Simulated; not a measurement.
# PtGa2, a composed functional: a self-consistent calculation at fixed positions

Program: an electronic-structure code (development build), plane waves with its own PAW datasets. The cell is a known structure type with other elements put in, at an estimated volume. It was generated, and needn't be a real material.

## Input

Lengths are in Å, energies in eV and positions fractional. Keys for the starting density, mixing and convergence are left out.

```yaml
crystal:
  lattice:
    - [0.0, 2.934729, 2.934729]
    - [2.934729, 0.0, 2.934729]
    - [2.934729, 2.934729, 0.0]
  atoms:
    - { symbol: Pt, position: [0.0, 0.0, 0.0] }
    - { symbol: Ga, position: [0.25, 0.25, 0.25] }
    - { symbol: Ga, position: [0.75, 0.75, 0.75] }
kpoints:
  mp_grid: { grid: [5, 5, 5], shift: [0.0, 0.0, 0.0] }
magnetization:
  spin_polarized: false
scf:
  occupations: { method: gaussian, width: 0.0314 }
  lower_state_search: "off"
hamiltonian:
  pseudopotentials: { kind: paw }
  xc: { exchange: r2scan, correlation: pbesol }
basis:
  ecutwfc: 500
```

## Result

- Free energy: -20142.9076 eV per cell, -6714.3025 eV per atom (its zero depends on the PAW datasets)
- Energy extrapolated to zero smearing: -20142.9055 eV per cell
- Valence electrons: 44
- k-points at the start of the run: 10
- Spin: not polarised

Electrons near each atom are the smooth valence density's integral over a sphere (radii in Å: Pt 1.40, Ga 1.40). The spheres may overlap, only waves up to 11 Å⁻¹ are summed, and the values aren't ionic charges.

| Atom | Electrons |
|---|---|
| Pt 1 | 17.56 |
| Ga 2 | 12.28 |
| Ga 3 | 12.28 |

Long-wave Fourier components of the smooth valence density, as its integral over the cell times exp(-iG·r), in electrons:

| h k l | d, Å | Re | Im |
|---|---|---|---|
| 1 1 1 | 3.389 | 12.1 | 0.00 |
| 0 0 1 | 3.389 | 12.1 | 0.00 |
| 0 1 0 | 3.389 | 12.1 | 0.00 |
| 1 0 0 | 3.389 | 12.1 | 0.00 |
| 0 1 1 | 2.935 | -7.22 | 0.00 |
| 1 0 1 | 2.935 | -7.22 | 0.00 |
| 1 1 0 | 2.935 | -7.22 | 0.00 |
| 1 2 1 | 2.075 | 21.0 | 0.00 |
| 2 1 1 | 2.075 | 21.0 | 0.00 |
| 0 1 -1 | 2.075 | 21.0 | 0.00 |
| 1 0 -1 | 2.075 | 21.0 | 0.00 |
| 1 1 2 | 2.075 | 21.0 | 0.00 |
| 1 -1 0 | 2.075 | 21.0 | 0.00 |
| 1 2 2 | 1.770 | 4.95 | 0.00 |

This state isn't known to be the ground state.
